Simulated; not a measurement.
# SiCd, a composed functional: a self-consistent calculation at fixed positions

Program: an electronic-structure code (development build), plane waves with its own PAW datasets. The cell is a known structure type with other elements put in, at an estimated volume. It was generated, and needn't be a real material.

## Input

Lengths are in Å, energies in eV and positions fractional. Keys for the starting density, mixing and convergence are left out.

```yaml
crystal:
  lattice:
    - [3.340692, 0.0, 0.0]
    - [0.0, 3.340692, 0.0]
    - [0.0, 0.0, 3.340692]
  atoms:
    - { symbol: Si, position: [0.5, 0.5, 0.5] }
    - { symbol: Cd, position: [0.0, 0.0, 0.0] }
kpoints:
  mp_grid: { grid: [4, 4, 4], shift: [0, 0, 0] }
magnetization:
  spin_polarized: false
scf:
  occupations: { method: fermi_dirac }
hamiltonian:
  pseudopotentials: { kind: paw }
  xc:
    exchange: pbe
    correlation: pbe
    exx: { coeff: 0.245, omega: 0.18 }
basis:
  ecutwfc: 420
```

## Result

The hybrid ran on the mesh above. Its free energy and density were then corrected to a 5×5×5 mesh, by adding the change that a PBE run showed between the two meshes.

- Free energy: -8892.9022 eV per cell, -4446.4511 eV per atom (its zero depends on the PAW datasets)
- Valence electrons: 24
- k-points at the start of the run: 10
- Spin: not polarised

Electrons near each atom are the smooth valence density's integral over a sphere (radii in Å: Si 1.40, Cd 1.40). The spheres may overlap, only waves up to 11 Å⁻¹ are summed, and the values aren't ionic charges.

| Atom | Electrons |
|---|---|
| Si 1 | 3.04 |
| Cd 2 | 18.80 |

Long-wave Fourier components of the smooth valence density, as its integral over the cell times exp(-iG·r), in electrons:

| h k l | d, Å | Re | Im |
|---|---|---|---|
| 0 0 1 | 3.341 | 13.0 | 0.00 |
| 0 1 0 | 3.341 | 13.0 | 0.00 |
| 1 0 0 | 3.341 | 13.0 | 0.00 |
| 0 1 1 | 2.362 | 11.4 | 0.00 |
| 0 1 -1 | 2.362 | 11.4 | 0.00 |
| 1 0 1 | 2.362 | 11.4 | 0.00 |
| 1 0 -1 | 2.362 | 11.4 | 0.00 |
| 1 1 0 | 2.362 | 11.4 | 0.00 |
| 1 -1 0 | 2.362 | 11.4 | 0.00 |
| 1 1 1 | 1.929 | 8.87 | 0.00 |
| 1 1 -1 | 1.929 | 8.87 | 0.00 |
| 1 -1 1 | 1.929 | 8.87 | 0.00 |
| 1 -1 -1 | 1.929 | 8.87 | 0.00 |
| 0 0 2 | 1.670 | 7.01 | 0.00 |

This state isn't known to be the ground state.
